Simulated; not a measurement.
# HgC4F6, revPBE: a self-consistent calculation at fixed positions

Program: an electronic-structure code (development build), plane waves with its own PAW datasets. The cell matches entry 4322527 of the Crystallography Open Database, at 0.999 times its volume per atom.

## Input

Lengths are in Å, energies in eV and positions fractional. Keys for the starting density, mixing and convergence are left out.

```yaml
crystal:
  lattice:
    - [4.955048, 0.0, 0.0]
    - [-1.691145, 5.476738, 0.0]
    - [-2.115014, -2.336191, 5.562051]
  atoms:
    - { symbol: Hg, position: [0.0, 0.0, 0.0] }
    - { symbol: C, position: [0.211, 0.131, 0.8091] }
    - { symbol: C, position: [0.789, 0.869, 0.1909] }
    - { symbol: F, position: [0.3881, 0.0127, 0.7443] }
    - { symbol: F, position: [0.6119, 0.9873, 0.2557] }
    - { symbol: C, position: [0.192, 0.324, 0.7372] }
    - { symbol: C, position: [0.808, 0.676, 0.2628] }
    - { symbol: F, position: [0.3306, 0.4104, 0.617] }
    - { symbol: F, position: [0.6694, 0.5896, 0.383] }
    - { symbol: F, position: [0.028, 0.4587, 0.7829] }
    - { symbol: F, position: [0.972, 0.5413, 0.2171] }
kpoints:
  mp_grid: { grid: [4, 4, 3], shift: [0.5, 0.5, 0.5] }
magnetization:
  spin_polarized: false
scf:
  occupations: { method: gaussian, width: 0.0172 }
  lower_state_search: "off"
hamiltonian:
  pseudopotentials: { kind: paw }
  xc: revpbe
basis:
  ecutwfc: 420
```

## Result

- Free energy: -19682.7412 eV per cell, -1789.3401 eV per atom (its zero depends on the PAW datasets)
- Energy extrapolated to zero smearing: -19682.7412 eV per cell
- Valence electrons: 78
- k-points at the start of the run: 24
- Spin: not polarised

Electrons near each atom are the smooth valence density's integral over a sphere (radii in Å: Hg 1.40, C 1.06, F 0.96). The spheres may overlap, only waves up to 11 Å⁻¹ are summed, and the values aren't ionic charges.

| Atom | Electrons |
|---|---|
| Hg 1 | 18.93 |
| C 2 | 4.89 |
| C 3 | 4.89 |
| F 4 | 6.84 |
| F 5 | 6.84 |
| C 6 | 5.70 |
| C 7 | 5.70 |
| F 8 | 6.92 |
| F 9 | 6.92 |
| F 10 | 6.87 |
| F 11 | 6.87 |

Long-wave Fourier components of the smooth valence density, as its integral over the cell times exp(-iG·r), in electrons:

| h k l | d, Å | Re | Im |
|---|---|---|---|
| 0 0 1 | 5.562 | 11.6 | 0.00 |
| 0 1 0 | 5.049 | 7.95 | 0.00 |
| 0 1 -1 | 4.769 | 4.52 | 0.00 |
| 1 0 -1 | 4.449 | -4.78 | 0.00 |
| 1 0 0 | 4.256 | 15.8 | 0.00 |
| 1 -1 0 | 4.230 | 15.6 | 0.00 |
| 1 -1 -1 | 3.563 | 7.95 | 0.00 |
| 1 -1 1 | 3.200 | 4.08 | 0.00 |
| 0 1 1 | 3.176 | 33.7 | 0.00 |
| 1 1 -1 | 3.151 | 7.45 | 0.00 |
| 1 0 -2 | 3.008 | 14.6 | 0.00 |
| 0 1 -2 | 2.970 | 12.7 | 0.00 |
| 1 0 1 | 2.834 | 40.4 | 0.00 |
| 0 0 2 | 2.781 | -13.7 | 0.00 |

This state isn't known to be the ground state.
